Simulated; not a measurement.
# B2Pd6Nd2, PBE: a self-consistent calculation at fixed positions

Program: an electronic-structure code (development build), plane waves with its own PAW datasets. The cell is strained, with displaced atoms. It was generated, and needn't be a real material.

## Input

Lengths are in Å, energies in eV and positions fractional. Keys for the starting density, mixing and convergence are left out.

```yaml
crystal:
  lattice:
    - [4.237118, 0.019098, -4.207851]
    - [0.010014, 4.238385, -0.009084]
    - [4.24862, 0.00093, 4.219353]
  atoms:
    - { symbol: B, position: [0.007787, 0.496593, 0.473962] }
    - { symbol: B, position: [0.462623, 0.522312, 0.017179] }
    - { symbol: Pd, position: [0.231793, 0.477665, 0.748268] }
    - { symbol: Pd, position: [0.693837, 0.489491, 0.236262] }
    - { symbol: Pd, position: [0.986401, 0.015897, 0.522244] }
    - { symbol: Pd, position: [0.509995, 0.008685, 0.998874] }
    - { symbol: Pd, position: [0.226238, 0.485691, 0.276132] }
    - { symbol: Pd, position: [0.749587, 0.487779, 0.736555] }
    - { symbol: Nd, position: [0.006619, 0.978818, 0.027511] }
    - { symbol: Nd, position: [0.492564, 0.945296, 0.50754] }
kpoints:
  mp_grid: { grid: [3, 4, 3], shift: [0.0, 0.0, 0.0] }
magnetization:
  spin_polarized: false
scf:
  occupations: { method: fermi_dirac }
  lower_state_search: "off"
hamiltonian:
  pseudopotentials: { kind: paw }
  xc: pbe
basis:
  ecutwfc: 420
```

## Result

- Free energy: -56811.2018 eV per cell, -5681.1202 eV per atom (its zero depends on the PAW datasets)
- Energy extrapolated to zero smearing: -56810.5730 eV per cell
- Valence electrons: 142
- k-points at the start of the run: 19
- Spin: not polarised

Electrons near each atom are the smooth valence density's integral over a sphere (radii in Å: B 1.15, Pd 1.40, Nd 1.40). The spheres may overlap, only waves up to 11 Å⁻¹ are summed, and the values aren't ionic charges.

| Atom | Electrons |
|---|---|
| B 1 | 3.65 |
| B 2 | 3.32 |
| Pd 3 | 17.58 |
| Pd 4 | 17.67 |
| Pd 5 | 17.59 |
| Pd 6 | 17.58 |
| Pd 7 | 17.96 |
| Pd 8 | 17.44 |
| Nd 9 | 11.62 |
| Nd 10 | 11.68 |

Long-wave Fourier components of the smooth valence density, as its integral over the cell times exp(-iG·r), in electrons:

| h k l | d, Å | Re | Im |
|---|---|---|---|
| 0 0 1 | 5.988 | -2.75 | 0.51 |
| 1 0 0 | 5.971 | -1.34 | 0.00 |
| 1 0 1 | 4.243 | -15.8 | 5.95 |
| 0 1 0 | 4.238 | -14.6 | -2.93 |
| 1 0 -1 | 4.214 | -13.9 | -2.38 |
| 1 1 0 | 3.467 | 0.58 | -0.35 |
| 0 1 1 | 3.460 | 3.73 | 0.73 |
| 0 1 -1 | 3.459 | 1.59 | -1.76 |
| 1 -1 0 | 3.446 | 2.12 | 4.67 |
| 1 1 1 | 3.006 | -6.07 | -1.04 |
| 1 1 -1 | 2.995 | -8.30 | 6.56 |
| 0 0 2 | 2.994 | -7.53 | -6.19 |
| 1 -1 1 | 2.991 | -7.62 | -9.63 |
| 2 0 0 | 2.986 | -4.39 | -12.6 |

This state isn't known to be the ground state.
